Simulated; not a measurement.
# P6Sr2Si2OK2Pb2, a composed functional: a self-consistent calculation at fixed positions

Program: an electronic-structure code (development build), plane waves with its own PAW datasets. The cell is a stack of two films. It was generated, and needn't be a real material.

## Input

Lengths are in Å, energies in eV and positions fractional. Keys for the starting density, mixing and convergence are left out.

```yaml
crystal:
  lattice:
    - [5.800177, 0.026522, 0.046385]
    - [2.404691, 5.163591, 0.037483]
    - [0.11368, 0.048971, 13.994536]
  atoms:
    - { symbol: P, position: [0.171496, 0.15007, 0.219282] }
    - { symbol: P, position: [0.803356, 0.115172, 0.21296] }
    - { symbol: Sr, position: [0.432091, 0.513737, 0.354197] }
    - { symbol: Sr, position: [0.539027, 0.754999, 0.072144] }
    - { symbol: P, position: [0.12462, 0.514054, 0.166108] }
    - { symbol: P, position: [0.703829, 0.180536, 0.046115] }
    - { symbol: P, position: [0.840651, 0.748162, 0.260779] }
    - { symbol: P, position: [0.282059, 0.055078, 0.376752] }
    - { symbol: Si, position: [0.786202, 0.632637, 0.787092] }
    - { symbol: Si, position: [0.771589, 0.649865, 0.511572] }
    - { symbol: O, position: [0.775149, 0.640575, 0.900342] }
    - { symbol: K, position: [0.109323, 0.986809, 0.903178] }
    - { symbol: K, position: [0.445284, 0.316007, 0.903635] }
    - { symbol: Pb, position: [0.120227, 0.979738, 0.65138] }
    - { symbol: Pb, position: [0.439192, 0.307349, 0.649807] }
kpoints:
  mp_grid: { grid: [4, 4, 2], shift: [0.0, 0.0, 0.5] }
magnetization:
  spin_polarized: false
scf:
  occupations: { method: fermi_dirac }
  lower_state_search: "off"
hamiltonian:
  pseudopotentials: { kind: paw }
  xc: { exchange: r2scan, correlation: pbesol }
basis:
  ecutwfc: 500
```

## Result

- Free energy: -40507.9019 eV per cell, -2700.5268 eV per atom (its zero depends on the PAW datasets)
- Energy extrapolated to zero smearing: -40507.8125 eV per cell
- Valence electrons: 110
- k-points at the start of the run: 16
- Spin: not polarised

Electrons near each atom are the smooth valence density's integral over a sphere (radii in Å: P 1.39, Sr 1.40, Si 1.40, O 0.95, K 1.40, Pb 1.40). The spheres may overlap, only waves up to 11 Å⁻¹ are summed, and the values aren't ionic charges.

| Atom | Electrons |
|---|---|
| P 1 | 4.89 |
| P 2 | 4.80 |
| Sr 3 | 8.03 |
| Sr 4 | 8.03 |
| P 5 | 4.89 |
| P 6 | 4.60 |
| P 7 | 4.87 |
| P 8 | 4.34 |
| Si 9 | 4.03 |
| Si 10 | 2.56 |
| O 11 | 5.78 |
| K 12 | 7.87 |
| K 13 | 8.00 |
| Pb 14 | 11.87 |
| Pb 15 | 11.88 |

Long-wave Fourier components of the smooth valence density, as its integral over the cell times exp(-iG·r), in electrons:

| h k l | d, Å | Re | Im |
|---|---|---|---|
| 0 0 1 | 13.993 | 8.30 | 4.45 |
| 0 0 2 | 6.997 | -7.27 | -5.51 |
| 1 0 0 | 5.247 | -9.79 | -8.36 |
| 0 1 0 | 5.152 | 3.54 | -4.65 |
| 1 0 1 | 4.931 | 5.07 | 12.8 |
| 1 0 -1 | 4.894 | -5.48 | 10.7 |
| 1 1 0 | 4.853 | 7.46 | 0.49 |
| 0 1 1 | 4.846 | 6.77 | 10.2 |
| 0 1 -1 | 4.824 | -6.19 | -0.70 |
| 0 0 3 | 4.664 | 17.3 | 16.8 |
| 1 1 1 | 4.610 | -6.64 | 1.18 |
| 1 1 -1 | 4.561 | -2.39 | -8.27 |
| 1 0 2 | 4.221 | -10.8 | 4.32 |
| 1 0 -2 | 4.174 | -4.17 | 7.23 |

This state isn't known to be the ground state.
